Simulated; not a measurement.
# CaF6Pd, PBE with spin-orbit coupling: a self-consistent calculation at fixed positions

Program: an electronic-structure code (development build), plane waves with its own PAW datasets. The cell is strained, with displaced atoms. It was generated, and needn't be a real material.

## Input

Lengths are in Å, energies in eV and positions fractional. Keys for the starting density, mixing and convergence are left out.

```yaml
crystal:
  lattice:
    - [2.4672, 4.325923, 0.02317]
    - [-2.581854, 4.392118, -0.001975]
    - [-2.520073, 1.497568, 4.736743]
  atoms:
    - { symbol: Ca, position: [0.522576, 0.995798, 0.467594] }
    - { symbol: F, position: [0.229468, 0.840237, 0.799446] }
    - { symbol: F, position: [0.872047, 0.482668, 0.790552] }
    - { symbol: F, position: [0.566905, 0.152783, 0.729027] }
    - { symbol: F, position: [0.780218, 0.131618, 0.23328] }
    - { symbol: F, position: [0.12086, 0.489519, 0.208575] }
    - { symbol: F, position: [0.303153, 0.925089, 0.185402] }
    - { symbol: Pd, position: [0.001699, 0.018581, 0.02348], spin: 1, spin_axis: [-0.4524, 0.26884, 0.85033] }
kpoints:
  mp_grid: { grid: [4, 5, 4], shift: [0.5, 0.5, 0.0] }
magnetization:
  noncollinear: true
  spin_orbit: true
scf:
  occupations: { method: cold, width: 0.0159 }
hamiltonian:
  pseudopotentials: { kind: paw_fr }
  xc: pbe
basis:
  ecutwfc: 420
```

## Result

- Free energy: -13636.5478 eV per cell, -1704.5685 eV per atom (its zero depends on the PAW datasets)
- Energy extrapolated to zero smearing: -13636.5478 eV per cell
- Valence electrons: 70
- k-points at the start of the run: 80
- Spin: spinor wavefunctions, with every site's spin moment under 0.01 μB

Electrons near each atom are the smooth valence density's integral over a sphere (radii in Å: Ca 1.40, F 0.96, Pd 1.40). The spheres may overlap, only waves up to 11 Å⁻¹ are summed, and the values aren't ionic charges.

| Atom | Electrons |
|---|---|
| Ca 1 | 9.19 |
| F 2 | 6.71 |
| F 3 | 6.76 |
| F 4 | 6.70 |
| F 5 | 6.94 |
| F 6 | 6.69 |
| F 7 | 7.32 |
| Pd 8 | 20.07 |

Long-wave Fourier components of the smooth valence density, as its integral over the cell times exp(-iG·r), in electrons:

| h k l | d, Å | Re | Im |
|---|---|---|---|
| 0 0 1 | 4.746 | 14.5 | -3.21 |
| 0 1 1 | 4.213 | 4.73 | -4.88 |
| 1 1 0 | 4.161 | 8.53 | -1.12 |
| 1 0 0 | 4.146 | 9.72 | -2.35 |
| 0 1 0 | 3.765 | 23.6 | -4.03 |
| 1 1 1 | 3.725 | 22.1 | -7.51 |
| 1 0 -1 | 3.674 | 25.6 | 0.10 |
| 0 1 2 | 2.763 | 8.96 | -1.66 |
| 1 0 1 | 2.762 | 14.2 | -8.27 |
| 1 1 -1 | 2.750 | 13.8 | -3.97 |
| 1 2 1 | 2.547 | 0.15 | -5.61 |
| 1 -1 -1 | 2.524 | -2.92 | 1.29 |
| 2 1 0 | 2.490 | 5.29 | -6.35 |
| 0 1 -1 | 2.400 | 5.98 | 5.12 |

This state isn't known to be the ground state.
